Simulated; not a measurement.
# Sc2Cd6, PBE with spin-orbit coupling: a self-consistent calculation at fixed positions

Program: an electronic-structure code (development build), plane waves with its own PAW datasets. The cell is a known structure type with other elements put in, at an estimated volume, with no exact symmetry. It was generated, and needn't be a real material.

## Input

Lengths are in Å, energies in eV and positions fractional. Keys for the starting density, mixing and convergence are left out.

```yaml
crystal:
  lattice:
    - [3.17313841, 5.40967589, 0.13406149]
    - [-3.20763974, 5.42959591, 0.0588548]
    - [0.05765876, 0.08539152, 4.66935556]
  atoms:
    - { symbol: Sc, position: [0.32545, 0.327663, 0.233033] }
    - { symbol: Sc, position: [0.66114, 0.676497, 0.724991] }
    - { symbol: Cd, position: [0.826748, 0.850185, 0.261549] }
    - { symbol: Cd, position: [0.182519, 0.651703, 0.750154] }
    - { symbol: Cd, position: [0.338529, 0.820663, 0.263032] }
    - { symbol: Cd, position: [0.165007, 0.16451, 0.719485] }
    - { symbol: Cd, position: [0.844934, 0.320808, 0.239151] }
    - { symbol: Cd, position: [0.654599, 0.16177, 0.749555] }
kpoints:
  mp_grid: { grid: [4, 3, 4], shift: [0.5, 0.5, 0.0] }
magnetization:
  noncollinear: true
  spin_orbit: true
scf:
  occupations: { method: fermi_dirac, width: 0.1357 }
hamiltonian:
  pseudopotentials: { kind: paw_fr }
  xc: pbe
basis:
  ecutwfc: 420
```

## Result

- Free energy: -53815.9856 eV per cell, -6726.9982 eV per atom (its zero depends on the PAW datasets)
- Energy extrapolated to zero smearing: -53815.8554 eV per cell
- Valence electrons: 142
- k-points at the start of the run: 24
- Spin: spinor wavefunctions, with every site's spin moment under 0.01 μB

Electrons near each atom are the smooth valence density's integral over a sphere (radii in Å: Sc 1.40, Cd 1.40). The spheres may overlap, only waves up to 11 Å⁻¹ are summed, and the values aren't ionic charges.

| Atom | Electrons |
|---|---|
| Sc 1 | 9.55 |
| Sc 2 | 9.52 |
| Cd 3 | 18.88 |
| Cd 4 | 18.88 |
| Cd 5 | 18.89 |
| Cd 6 | 18.89 |
| Cd 7 | 18.86 |
| Cd 8 | 18.89 |

Long-wave Fourier components of the smooth valence density, as its integral over the cell times exp(-iG·r), in electrons:

| h k l | d, Å | Re | Im |
|---|---|---|---|
| 0 1 0 | 5.514 | 10.1 | -1.39 |
| 1 0 0 | 5.480 | 6.03 | -1.83 |
| 1 1 0 | 5.417 | 8.16 | 1.31 |
| 0 0 1 | 4.666 | -5.08 | -0.23 |
| 1 0 1 | 3.624 | 14.0 | -1.09 |
| 1 1 1 | 3.600 | -12.0 | 1.26 |
| 0 1 -1 | 3.566 | -15.4 | -0.28 |
| 0 1 1 | 3.557 | 9.50 | -3.94 |
| 1 0 -1 | 3.486 | -14.7 | 4.36 |
| 1 1 -1 | 3.474 | 15.5 | 5.20 |
| 1 -1 0 | 3.190 | -14.5 | 8.51 |
| 1 2 0 | 3.152 | -14.8 | 3.31 |
| 2 1 0 | 3.133 | -14.7 | -4.33 |
| 0 2 0 | 2.757 | -42.4 | -2.53 |

This state isn't known to be the ground state.
